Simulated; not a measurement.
# LuNaSe2, PBE: a self-consistent calculation at fixed positions

Program: an electronic-structure code (development build), plane waves with its own PAW datasets. The cell is a known structure type with other elements put in, then strained and with its atoms displaced. It was generated, and needn't be a real material.

## Input

Lengths are in Å, energies in eV and positions fractional. Keys for the starting density, mixing and convergence are left out.

```yaml
crystal:
  lattice:
    - [4.204613, -0.103772, -0.017579]
    - [-2.192175, 3.508816, -0.066418]
    - [0.030018, -2.452296, 7.057216]
  atoms:
    - { symbol: Lu, position: [0.51978, 0.988256, 0.534955] }
    - { symbol: Na, position: [0.078227, 0.016868, 0.983097] }
    - { symbol: Se, position: [0.270639, 0.534268, 0.700057] }
    - { symbol: Se, position: [0.772503, 0.454334, 0.24934] }
kpoints:
  mp_grid: { grid: [5, 6, 3], shift: [0.5, 0.5, 0.5] }
magnetization:
  spin_polarized: false
scf:
  occupations: { method: fermi_dirac }
  lower_state_search: "off"
hamiltonian:
  pseudopotentials: { kind: paw }
  xc: pbe
basis:
  ecutwfc: 420
```

## Result

- Free energy: -27161.9964 eV per cell, -6790.4991 eV per atom (its zero depends on the PAW datasets)
- Energy extrapolated to zero smearing: -27161.9961 eV per cell
- Valence electrons: 66
- k-points at the start of the run: 45
- Spin: not polarised

Electrons near each atom are the smooth valence density's integral over a sphere (radii in Å: Lu 1.40, Na 1.40, Se 1.40). The spheres may overlap, only waves up to 11 Å⁻¹ are summed, and the values aren't ionic charges.

| Atom | Electrons |
|---|---|
| Lu 1 | 22.99 |
| Na 2 | 8.24 |
| Se 3 | 15.39 |
| Se 4 | 14.99 |

Long-wave Fourier components of the smooth valence density, as its integral over the cell times exp(-iG·r), in electrons:

| h k l | d, Å | Re | Im |
|---|---|---|---|
| 0 0 1 | 7.002 | -18.6 | 4.96 |
| 1 -1 0 | 3.609 | -18.0 | 2.14 |
| 0 0 2 | 3.501 | 1.97 | -13.6 |
| 1 -1 1 | 3.482 | 1.74 | -9.24 |
| 1 0 0 | 3.445 | -12.0 | -1.09 |
| 0 1 -1 | 3.429 | -1.41 | -7.94 |
| 1 0 -1 | 3.360 | 1.65 | 4.58 |
| 0 1 0 | 3.238 | 2.44 | -0.15 |
| 1 -1 -1 | 2.990 | 43.6 | -9.77 |
| 0 1 -2 | 2.943 | 38.4 | 1.12 |
| 1 0 1 | 2.878 | 42.8 | -7.62 |
| 1 -1 2 | 2.784 | 4.25 | 10.3 |
| 1 0 -2 | 2.735 | -5.00 | -11.9 |
| 0 1 1 | 2.612 | -11.2 | 1.87 |

This state isn't known to be the ground state.
